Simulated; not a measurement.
# Be6Fe2AlB2, a composed functional: a self-consistent calculation at fixed positions

Program: an electronic-structure code (development build), plane waves with its own PAW datasets. The cell is a stack of two films. It was generated, and needn't be a real material.

## Input

Lengths are in Å, energies in eV and positions fractional. Keys for the starting density, mixing and convergence are left out.

```yaml
crystal:
  lattice:
    - [2.557541, 0.007697, -0.011672]
    - [0.575783, 2.534107, 0.007038]
    - [-0.07257, 0.062831, 16.194987]
  atoms:
    - { symbol: Be, position: [0.84019, 0.327364, 0.125696], spin: 0.0 }
    - { symbol: Be, position: [0.865042, 0.376353, 0.279864], spin: 0.0 }
    - { symbol: Be, position: [0.810368, 0.406254, 0.444285], spin: 0.0 }
    - { symbol: Be, position: [0.201765, 0.670466, 0.03794], spin: 0.0 }
    - { symbol: Be, position: [0.177288, 0.718756, 0.20233], spin: 0.0 }
    - { symbol: Be, position: [0.188514, 0.707846, 0.365332], spin: 0.0 }
    - { symbol: Fe, position: [0.428389, 0.826539, 0.899], spin: 4.0 }
    - { symbol: Fe, position: [0.444941, 0.335542, 0.710336], spin: 4.0 }
    - { symbol: Al, position: [0.919017, 0.829839, 0.573525], spin: 0.0 }
    - { symbol: B, position: [0.93741, 0.333819, 0.842746], spin: 0.0 }
    - { symbol: B, position: [0.952856, 0.843361, 0.767486], spin: 0.0 }
kpoints:
  mp_grid: { grid: [7, 7, 2], shift: [0.5, 0.0, 0.0] }
magnetization:
  spin_polarized: true
scf:
  occupations: { method: fermi_dirac }
hamiltonian:
  pseudopotentials: { kind: paw }
  xc:
    exchange: { pbe: { weight: 1.0, kappa: 0.9, mu: 0.2345 } }
    correlation: pbe
basis:
  ecutwfc: 420
```

## Result

- Free energy: -10382.6729 eV per cell, -943.8794 eV per atom (its zero depends on the PAW datasets)
- Energy extrapolated to zero smearing: -10382.5890 eV per cell
- Valence electrons: 53
- k-points at the start of the run: 50
- Spin: collinear
- Total spin moment of the cell: about 0.6 μB

Electrons near each atom are the smooth valence density's integral over a sphere (radii in Å: Be 1.31, Fe 1.40, Al 1.40, B 1.15). The spheres may overlap, only waves up to 11 Å⁻¹ are summed, and the values aren't ionic charges. The spin moments are the program's own, from other spheres that don't overlap.

| Atom | Electrons | Spin moment, μB |
|---|---|---|
| Be 1 | 2.32 | 0.00 |
| Be 2 | 2.37 | 0.00 |
| Be 3 | 2.10 | 0.00 |
| Be 4 | 1.86 | -0.01 |
| Be 5 | 2.45 | 0.00 |
| Be 6 | 2.34 | 0.00 |
| Fe 7 | 16.56 | 0.49 |
| Fe 8 | 16.62 | 0.08 |
| Al 9 | 2.31 | 0.00 |
| B 10 | 3.60 | -0.02 |
| B 11 | 3.58 | -0.01 |

Long-wave Fourier components of the smooth valence density, as its integral over the cell times exp(-iG·r), in electrons:

| h k l | d, Å | Re | Im |
|---|---|---|---|
| 0 0 1 | 16.194 | 8.55 | 23.6 |
| 0 0 2 | 8.097 | -11.5 | 8.35 |
| 0 0 3 | 5.398 | 1.79 | 1.18 |
| 0 0 4 | 4.048 | -3.77 | 15.4 |
| 0 0 5 | 3.239 | -21.4 | 3.12 |
| 0 0 6 | 2.699 | -9.54 | -17.3 |
| 0 1 0 | 2.532 | -1.59 | 0.61 |
| 0 1 1 | 2.505 | 8.03 | 7.65 |
| 0 1 -1 | 2.499 | 1.75 | 10.3 |
| 1 0 0 | 2.492 | -15.6 | -7.19 |
| 1 0 -1 | 2.467 | -9.65 | 10.8 |
| 1 0 1 | 2.459 | 0.84 | -16.3 |
| 0 1 2 | 2.422 | -6.45 | 16.0 |
| 0 1 -2 | 2.412 | 17.4 | 3.27 |

This state isn't known to be the ground state.
